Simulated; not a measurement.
# LiBa2OsO6, PBEsol: a self-consistent calculation at fixed positions

Program: an electronic-structure code (development build), plane waves with its own PAW datasets. The cell is strained, with displaced atoms. It was generated, and needn't be a real material.

## Input

Lengths are in Å, energies in eV and positions fractional. Keys for the starting density, mixing and convergence are left out.

```yaml
crystal:
  lattice:
    - [0.032028, 4.068037, 4.157706]
    - [4.057187, 0.030256, 4.159478]
    - [4.026855, 4.039476, 0.060588]
  atoms:
    - { symbol: Li, position: [0.495183, 0.48844, 0.508541] }
    - { symbol: Ba, position: [0.222666, 0.260578, 0.23733] }
    - { symbol: Ba, position: [0.765386, 0.730232, 0.738909] }
    - { symbol: Os, position: [0.00151, 0.026639, 0.96815] }
    - { symbol: O, position: [0.753594, 0.252149, 0.227224] }
    - { symbol: O, position: [0.209756, 0.782471, 0.199424] }
    - { symbol: O, position: [0.238301, 0.779335, 0.754524] }
    - { symbol: O, position: [0.752107, 0.243203, 0.768726] }
    - { symbol: O, position: [0.213021, 0.244785, 0.782383] }
    - { symbol: O, position: [0.757873, 0.761977, 0.235613] }
kpoints:
  mp_grid: { grid: [4, 4, 4], shift: [0.5, 0.5, 0.0] }
magnetization:
  spin_polarized: false
scf:
  occupations: { method: fermi_dirac }
  lower_state_search: "off"
hamiltonian:
  pseudopotentials: { kind: paw }
  xc: pbesol
basis:
  ecutwfc: 420
```

## Result

- Free energy: -26549.5739 eV per cell, -2654.9574 eV per atom (its zero depends on the PAW datasets)
- Energy extrapolated to zero smearing: -26549.4928 eV per cell
- Valence electrons: 75
- k-points at the start of the run: 32
- Spin: not polarised

Electrons near each atom are the smooth valence density's integral over a sphere (radii in Å: Li 1.40, Ba 1.40, Os 1.40, O 0.95). The spheres may overlap, only waves up to 11 Å⁻¹ are summed, and the values aren't ionic charges.

| Atom | Electrons |
|---|---|
| Li 1 | 3.04 |
| Ba 2 | 7.39 |
| Ba 3 | 7.39 |
| Os 4 | 16.50 |
| O 5 | 5.65 |
| O 6 | 5.76 |
| O 7 | 5.69 |
| O 8 | 5.72 |
| O 9 | 5.77 |
| O 10 | 5.59 |

Long-wave Fourier components of the smooth valence density, as its integral over the cell times exp(-iG·r), in electrons:

| h k l | d, Å | Re | Im |
|---|---|---|---|
| 1 1 1 | 4.739 | 13.5 | 0.49 |
| 0 1 0 | 4.693 | 11.2 | -2.34 |
| 1 0 0 | 4.690 | 14.8 | 0.36 |
| 0 0 1 | 4.647 | 14.3 | 2.54 |
| 1 1 0 | 4.128 | 13.0 | -3.57 |
| 1 0 1 | 4.038 | 13.9 | -0.01 |
| 0 1 1 | 4.026 | 13.1 | -0.86 |
| 2 1 1 | 2.908 | 8.83 | -1.57 |
| 1 2 1 | 2.904 | 7.94 | 1.66 |
| 0 1 -1 | 2.866 | 7.83 | -3.25 |
| 1 0 -1 | 2.860 | 7.93 | -2.62 |
| 1 1 2 | 2.851 | 8.54 | 0.59 |
| 1 -1 0 | 2.851 | 7.94 | -0.50 |
| 2 2 1 | 2.499 | 6.94 | -1.27 |

This state isn't known to be the ground state.
